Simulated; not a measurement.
# Sb2NdAu2, PBE: a self-consistent calculation at fixed positions

Program: an electronic-structure code (development build), plane waves with its own PAW datasets. The cell is a known structure type with other elements put in, then strained and with its atoms displaced. It was generated, and needn't be a real material.

## Input

Lengths are in Å, energies in eV and positions fractional. Keys for the starting density, mixing and convergence are left out.

```yaml
crystal:
  lattice:
    - [-0.009101, 4.546093, -0.01159]
    - [4.451691, -0.009101, 0.000765]
    - [2.220414, 2.28186, -5.241855]
  atoms:
    - { symbol: Sb, position: [0.371533, 0.380119, 0.264362] }
    - { symbol: Sb, position: [0.661936, 0.602545, 0.728222] }
    - { symbol: Nd, position: [0.974042, 0.965715, 0.022645] }
    - { symbol: Au, position: [0.728305, 0.201967, 0.509303] }
    - { symbol: Au, position: [0.238159, 0.785225, 0.505129] }
kpoints:
  mp_grid: { grid: [4, 5, 4], shift: [0.5, 0.0, 0.5] }
magnetization:
  spin_polarized: false
scf:
  occupations: { method: fermi_dirac }
  lower_state_search: "off"
hamiltonian:
  pseudopotentials: { kind: paw }
  xc: pbe
basis:
  ecutwfc: 420
```

## Result

- Free energy: -46596.7862 eV per cell, -9319.3572 eV per atom (its zero depends on the PAW datasets)
- Energy extrapolated to zero smearing: -46596.4523 eV per cell
- Valence electrons: 82
- k-points at the start of the run: 40
- Spin: not polarised

Electrons near each atom are the smooth valence density's integral over a sphere (radii in Å: Sb 1.40, Nd 1.40, Au 1.40). The spheres may overlap, only waves up to 11 Å⁻¹ are summed, and the values aren't ionic charges.

| Atom | Electrons |
|---|---|
| Sb 1 | 13.51 |
| Sb 2 | 13.59 |
| Nd 3 | 11.54 |
| Au 4 | 18.28 |
| Au 5 | 18.30 |

Long-wave Fourier components of the smooth valence density, as its integral over the cell times exp(-iG·r), in electrons:

| h k l | d, Å | Re | Im |
|---|---|---|---|
| 0 0 1 | 5.236 | -24.3 | -0.12 |
| 1 0 1 | 4.178 | -6.24 | 1.53 |
| 1 0 0 | 4.162 | -5.42 | 2.83 |
| 0 1 0 | 4.097 | -0.61 | 1.32 |
| 0 1 1 | 4.096 | -10.3 | -0.24 |
| 1 -1 0 | 3.187 | 1.02 | -4.84 |
| 1 1 1 | 3.174 | 1.77 | -1.23 |
| 1 0 2 | 2.776 | 18.6 | -1.45 |
| 1 0 -1 | 2.762 | 20.5 | 0.13 |
| 0 1 -1 | 2.748 | 11.5 | 1.92 |
| 0 1 2 | 2.747 | 25.4 | 0.82 |
| 1 -1 1 | 2.727 | 28.0 | -0.91 |
| 1 1 2 | 2.719 | 23.2 | 1.70 |
| 1 -1 -1 | 2.718 | 21.2 | 3.80 |

This state isn't known to be the ground state.
